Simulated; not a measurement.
# Cu2Sc2O4, r2SCAN: a self-consistent calculation at fixed positions

Program: an electronic-structure code (development build), plane waves with its own PAW datasets. The cell matches entry 4000162 of the Crystallography Open Database, at 1.036 times its volume per atom.

## Input

Lengths are in Å, energies in eV and positions fractional. Keys for the starting density, mixing and convergence are left out.

```yaml
crystal:
  lattice:
    - [1.627976, 2.819734, 0.0]
    - [-1.627976, 2.819734, 0.0]
    - [0.0, 0.0, 11.538787]
  atoms:
    - { symbol: Cu, position: [0.3333, 0.3334, 0.25] }
    - { symbol: Cu, position: [0.6666, 0.6667, 0.75] }
    - { symbol: Sc, position: [0.0, 0.0, 0.0] }
    - { symbol: Sc, position: [0.0, 0.0, 0.5] }
    - { symbol: O, position: [0.3333, 0.3334, 0.08953] }
    - { symbol: O, position: [0.6666, 0.6667, 0.58953] }
    - { symbol: O, position: [0.3333, 0.3334, 0.41047] }
    - { symbol: O, position: [0.6667, 0.6667, 0.91047] }
kpoints:
  mp_grid: { grid: [6, 6, 2], shift: [0.0, 0.0, 0.0] }
magnetization:
  spin_polarized: false
scf:
  occupations: { method: methfessel_paxton, width: 0.0184 }
  lower_state_search: "off"
hamiltonian:
  pseudopotentials: { kind: paw }
  xc: r2scan
basis:
  ecutwfc: 500
```

## Result

- Free energy: -19828.2773 eV per cell, -2478.5347 eV per atom (its zero depends on the PAW datasets)
- Energy extrapolated to zero smearing: -19828.2773 eV per cell
- Valence electrons: 84
- k-points at the start of the run: 40
- Spin: not polarised

Electrons near each atom are the smooth valence density's integral over a sphere (radii in Å: Cu 1.40, Sc 1.40, O 0.95). The spheres may overlap, only waves up to 11 Å⁻¹ are summed, and the values aren't ionic charges.

| Atom | Electrons |
|---|---|
| Cu 1 | 18.92 |
| Cu 2 | 18.92 |
| Sc 3 | 9.82 |
| Sc 4 | 9.82 |
| O 5 | 5.78 |
| O 6 | 5.78 |
| O 7 | 5.78 |
| O 8 | 5.78 |

Long-wave Fourier components of the smooth valence density, as its integral over the cell times exp(-iG·r), in electrons:

| h k l | d, Å | Re | Im |
|---|---|---|---|
| 0 0 2 | 5.769 | -7.14 | 0.00 |
| 0 0 4 | 2.885 | 29.8 | 0.00 |
| 0 1 0 | 2.820 | -11.0 | 0.01 |
| 1 0 0 | 2.820 | -11.0 | -0.01 |
| 1 1 0 | 2.820 | -11.0 | 0.00 |
| 0 1 1 | 2.739 | -31.9 | 0.01 |
| 0 1 -1 | 2.739 | 31.9 | -0.01 |
| 1 0 1 | 2.739 | -31.9 | -0.01 |
| 1 0 -1 | 2.739 | 31.9 | 0.01 |
| 1 1 1 | 2.739 | 31.9 | 0.00 |
| 1 1 -1 | 2.739 | -31.9 | 0.00 |
| 0 1 2 | 2.533 | 20.6 | 0.00 |
| 0 1 -2 | 2.533 | 20.6 | 0.00 |
| 1 0 2 | 2.533 | 20.6 | 0.01 |

This state isn't known to be the ground state.
